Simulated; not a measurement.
# Y4Rh8, PBE: a self-consistent calculation at fixed positions

Program: an electronic-structure code (development build), plane waves with its own PAW datasets. The cell is disordered. It was generated, and needn't be a real material.

## Input

Lengths are in Å, energies in eV and positions fractional. Keys for the starting density, mixing and convergence are left out.

```yaml
crystal:
  lattice:
    - [6.693092, 0.367258, 1.102754]
    - [0.438889, 4.948946, 0.86149]
    - [-1.201607, -0.267103, 6.717495]
  atoms:
    - { symbol: "Y", position: [0.247392, 0.683356, 0.184875] }
    - { symbol: "Y", position: [0.51811, 0.366528, 0.909914] }
    - { symbol: "Y", position: [0.155277, 0.567904, 0.628722] }
    - { symbol: "Y", position: [0.913982, 0.113647, 0.753373] }
    - { symbol: Rh, position: [0.731887, 0.657784, 0.273268] }
    - { symbol: Rh, position: [0.583143, 0.34327, 0.513717] }
    - { symbol: Rh, position: [0.652135, 0.812387, 0.603759] }
    - { symbol: Rh, position: [0.161931, 0.22724, 0.041711] }
    - { symbol: Rh, position: [0.469007, 0.07061, 0.267646] }
    - { symbol: Rh, position: [0.344576, 0.943205, 0.792967] }
    - { symbol: Rh, position: [0.850303, 0.615853, 0.931581] }
    - { symbol: Rh, position: [0.090048, 0.10371, 0.393557] }
kpoints:
  mp_grid: { grid: [3, 4, 3], shift: [0.0, 0.0, 0.0] }
magnetization:
  spin_polarized: false
scf:
  occupations: { method: fermi_dirac }
  lower_state_search: "off"
hamiltonian:
  pseudopotentials: { kind: paw }
  xc: pbe
basis:
  ecutwfc: 420
```

## Result

- Free energy: -66618.4389 eV per cell, -5551.5366 eV per atom (its zero depends on the PAW datasets)
- Energy extrapolated to zero smearing: -66618.2546 eV per cell
- Valence electrons: 180
- k-points at the start of the run: 19
- Spin: not polarised

Electrons near each atom are the smooth valence density's integral over a sphere (radii in Å: Y 1.40, Rh 1.40). The spheres may overlap, only waves up to 11 Å⁻¹ are summed, and the values aren't ionic charges.

| Atom | Electrons |
|---|---|
| Y 1 | 9.09 |
| Y 2 | 9.20 |
| Y 3 | 9.03 |
| Y 4 | 9.24 |
| Rh 5 | 16.23 |
| Rh 6 | 16.41 |
| Rh 7 | 16.41 |
| Rh 8 | 16.61 |
| Rh 9 | 16.44 |
| Rh 10 | 16.37 |
| Rh 11 | 16.39 |
| Rh 12 | 16.24 |

Long-wave Fourier components of the smooth valence density, as its integral over the cell times exp(-iG·r), in electrons:

| h k l | d, Å | Re | Im |
|---|---|---|---|
| 0 0 1 | 6.780 | -5.34 | 0.27 |
| 1 0 0 | 6.694 | -13.5 | -0.14 |
| 0 1 0 | 4.937 | 8.88 | -1.81 |
| 1 0 -1 | 4.851 | 18.9 | -15.7 |
| 1 0 1 | 4.681 | 9.35 | -12.5 |
| 1 1 0 | 4.340 | -28.2 | -25.7 |
| 0 1 1 | 4.237 | -16.2 | -1.60 |
| 1 1 1 | 3.798 | -19.7 | 3.49 |
| 0 1 -1 | 3.783 | -3.01 | 0.04 |
| 1 -1 0 | 3.686 | 17.7 | -21.7 |
| 1 1 -1 | 3.528 | -12.2 | -15.7 |
| 1 -1 -1 | 3.396 | 4.74 | 2.22 |
| 0 0 2 | 3.390 | -5.43 | 8.48 |
| 2 0 0 | 3.347 | -6.41 | -20.0 |

This state isn't known to be the ground state.
